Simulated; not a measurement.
# Rh2BrGe2, a composed functional: a self-consistent calculation at fixed positions

Program: an electronic-structure code (development build), plane waves with its own PAW datasets. The cell is a known structure type with other elements put in, at an estimated volume. It was generated, and needn't be a real material.

## Input

Lengths are in Å, energies in eV and positions fractional. Keys for the starting density, mixing and convergence are left out.

```yaml
crystal:
  lattice:
    - [0.0, 4.097017, 0.0]
    - [4.097017, 0.0, 0.0]
    - [2.048508, 2.048508, -5.041072]
  atoms:
    - { symbol: Rh, position: [0.75, 0.25, 0.5] }
    - { symbol: Rh, position: [0.25, 0.75, 0.5] }
    - { symbol: Br, position: [0.0, 0.0, 0.0] }
    - { symbol: Ge, position: [0.375, 0.375, 0.25] }
    - { symbol: Ge, position: [0.625, 0.625, 0.75] }
kpoints:
  mp_grid: { grid: [3, 3, 2], shift: [0, 0, 0] }
magnetization:
  spin_polarized: false
scf:
  occupations: { method: fermi_dirac, width: 0.0318 }
hamiltonian:
  pseudopotentials: { kind: paw }
  xc: { preset: r2scan0, exx: 0.12 }
basis:
  ecutwfc: 500
```

## Result

The hybrid ran on the mesh above. Its free energy and density were then corrected to a 5×5×4 mesh, by adding the change that an r2SCAN run showed between the two meshes.

- Free energy: -24227.3203 eV per cell, -4845.4641 eV per atom (its zero depends on the PAW datasets)
- Valence electrons: 69
- k-points at the start of the run: 8
- Spin: not polarised

Electrons near each atom are the smooth valence density's integral over a sphere (radii in Å: Rh 1.40, Br 1.40, Ge 1.40). The spheres may overlap, only waves up to 11 Å⁻¹ are summed, and the values aren't ionic charges.

| Atom | Electrons |
|---|---|
| Rh 1 | 16.56 |
| Rh 2 | 16.56 |
| Br 3 | 6.12 |
| Ge 4 | 13.34 |
| Ge 5 | 13.34 |

Long-wave Fourier components of the smooth valence density, as its integral over the cell times exp(-iG·r), in electrons:

| h k l | d, Å | Re | Im |
|---|---|---|---|
| 0 0 1 | 5.041 | -23.5 | 0.00 |
| 0 1 0 | 3.796 | -11.3 | 0.00 |
| 0 1 1 | 3.796 | -11.3 | 0.00 |
| 1 0 1 | 3.796 | -11.3 | 0.00 |
| 1 0 0 | 3.796 | -11.3 | 0.00 |
| 1 1 1 | 2.897 | 0.70 | 0.00 |
| 1 -1 0 | 2.897 | 0.69 | 0.00 |
| 0 1 2 | 2.598 | 14.6 | 0.00 |
| 0 1 -1 | 2.598 | 14.6 | 0.00 |
| 1 0 2 | 2.598 | 14.6 | 0.00 |
| 1 0 -1 | 2.598 | 14.6 | 0.00 |
| 0 0 2 | 2.521 | 2.86 | 0.00 |
| 1 1 0 | 2.512 | 20.0 | 0.00 |
| 1 1 2 | 2.512 | 20.0 | 0.00 |

This state isn't known to be the ground state.
